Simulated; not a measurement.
# Ce4Se3O, PBE: a self-consistent calculation at fixed positions

Program: an electronic-structure code (development build), plane waves with its own PAW datasets. The cell is a crystal's, with a point defect. It was generated, and needn't be a real material.

## Input

Lengths are in Å, energies in eV and positions fractional. Keys for the starting density, mixing and convergence are left out.

```yaml
crystal:
  lattice:
    - [-2.854851, 2.92773, 5.980367]
    - [2.842471, -2.806849, 5.913737]
    - [2.927403, 2.946031, 0.027125]
  atoms:
    - { symbol: Ce, position: [0.983531, 0.006543, 0.988963] }
    - { symbol: Ce, position: [0.00856, 0.477251, 0.497587] }
    - { symbol: Ce, position: [0.486521, 0.009824, 0.526629] }
    - { symbol: Ce, position: [0.499945, 0.507783, 0.005356] }
    - { symbol: Se, position: [0.252876, 0.256183, 0.019294] }
    - { symbol: Se, position: [0.264023, 0.728746, 0.510529] }
    - { symbol: Se, position: [0.755432, 0.239574, 0.490633] }
    - { symbol: O, position: [0.739811, 0.757683, 0.996896] }
kpoints:
  mp_grid: { grid: [3, 3, 4], shift: [0.0, 0.5, 0.0] }
magnetization:
  spin_polarized: false
scf:
  occupations: { method: fermi_dirac }
  lower_state_search: "off"
hamiltonian:
  pseudopotentials: { kind: paw }
  xc: pbe
basis:
  ecutwfc: 420
```

## Result

- Free energy: -43288.8785 eV per cell, -5411.1098 eV per atom (its zero depends on the PAW datasets)
- Energy extrapolated to zero smearing: -43288.4585 eV per cell
- Valence electrons: 102
- k-points at the start of the run: 19
- Spin: not polarised

Electrons near each atom are the smooth valence density's integral over a sphere (radii in Å: Ce 1.40, Se 1.40, O 0.95). The spheres may overlap, only waves up to 11 Å⁻¹ are summed, and the values aren't ionic charges.

| Atom | Electrons |
|---|---|
| Ce 1 | 9.39 |
| Ce 2 | 9.36 |
| Ce 3 | 9.33 |
| Ce 4 | 9.41 |
| Se 5 | 15.32 |
| Se 6 | 15.25 |
| Se 7 | 15.30 |
| O 8 | 5.43 |

Long-wave Fourier components of the smooth valence density, as its integral over the cell times exp(-iG·r), in electrons:

| h k l | d, Å | Re | Im |
|---|---|---|---|
| 1 0 0 | 6.735 | -1.46 | -9.32 |
| 0 1 0 | 6.635 | -1.20 | -11.0 |
| 1 1 0 | 5.946 | 8.76 | 0.92 |
| 0 0 1 | 4.153 | -7.61 | -0.05 |
| 1 -1 0 | 4.041 | -7.08 | 6.64 |
| 2 1 0 | 3.582 | 0.70 | 8.77 |
| 1 0 1 | 3.555 | -0.05 | -6.08 |
| 1 2 0 | 3.537 | -0.14 | 9.13 |
| 0 1 1 | 3.523 | -2.36 | -3.99 |
| 0 1 -1 | 3.517 | 3.56 | -7.15 |
| 1 0 -1 | 3.515 | -0.03 | -4.99 |
| 1 1 1 | 3.425 | -17.8 | 1.17 |
| 1 1 -1 | 3.384 | -18.0 | -0.39 |
| 2 0 0 | 3.368 | -18.0 | 4.15 |

This state isn't known to be the ground state.
